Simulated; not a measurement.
# Cu2Se2Na2, a composed functional: a self-consistent calculation at fixed positions

Program: an electronic-structure code (development build), plane waves with its own PAW datasets. The cell is a crystal's, with a point defect. It was generated, and needn't be a real material.

## Input

Lengths are in Å, energies in eV and positions fractional. Keys for the starting density, mixing and convergence are left out.

```yaml
crystal:
  lattice:
    - [4.114941, 0.02021, -0.004412]
    - [0.02021, 4.080705, 0.020611]
    - [-0.007339, 0.034284, 6.854794]
  atoms:
    - { symbol: Cu, position: [0.215547, 0.224288, 0.752578] }
    - { symbol: Se, position: [0.757894, 0.733334, 0.295881] }
    - { symbol: Na, position: [0.259363, 0.263977, 0.123447] }
    - { symbol: Na, position: [0.71258, 0.832464, 0.816443] }
    - { symbol: Se, position: [0.66258, 0.210254, 0.476448] }
    - { symbol: Cu, position: [0.256464, 0.761142, 0.497885] }
kpoints:
  mp_grid: { grid: [5, 5, 3], shift: [0.5, 0.5, 0.5] }
magnetization:
  spin_polarized: false
scf:
  occupations: { method: fermi_dirac }
  lower_state_search: "off"
hamiltonian:
  pseudopotentials: { kind: paw }
  xc:
    exchange: { pbe: { weight: 1.0, kappa: 1.149, mu: 0.2119 } }
    correlation: pbe
basis:
  ecutwfc: 420
```

## Result

- Free energy: -27159.5963 eV per cell, -4526.5994 eV per atom (its zero depends on the PAW datasets)
- Energy extrapolated to zero smearing: -27159.5704 eV per cell
- Valence electrons: 88
- k-points at the start of the run: 38
- Spin: not polarised

Electrons near each atom are the smooth valence density's integral over a sphere (radii in Å: Cu 1.40, Se 1.40, Na 1.40). The spheres may overlap, only waves up to 11 Å⁻¹ are summed, and the values aren't ionic charges.

| Atom | Electrons |
|---|---|
| Cu 1 | 18.32 |
| Se 2 | 15.24 |
| Na 3 | 8.36 |
| Na 4 | 8.43 |
| Se 5 | 15.19 |
| Cu 6 | 18.53 |

Long-wave Fourier components of the smooth valence density, as the integral over the cell of the density times exp(-iG·r), in electrons:

| h k l | d, Å | Re | Im |
|---|---|---|---|
| 0 0 1 | 6.854 | -27.0 | 3.33 |
| 1 0 0 | 4.115 | -5.34 | -8.87 |
| 0 1 0 | 4.080 | 8.61 | -0.40 |
| 1 0 -1 | 3.531 | -11.0 | -2.89 |
| 1 0 1 | 3.525 | 22.5 | 2.10 |
| 0 1 1 | 3.522 | 12.1 | -3.32 |
| 0 1 -1 | 3.491 | -17.2 | -17.1 |
| 0 0 2 | 3.427 | -3.30 | 9.00 |
| 1 1 0 | 2.912 | -15.1 | 2.97 |
| 1 -1 0 | 2.883 | 11.6 | 0.25 |
| 1 1 1 | 2.685 | -20.3 | -9.69 |
| 1 1 -1 | 2.675 | -29.5 | 1.42 |
| 1 -1 -1 | 2.666 | 33.5 | 0.10 |
| 1 -1 1 | 2.649 | 20.4 | 11.2 |

This state isn't known to be the ground state.
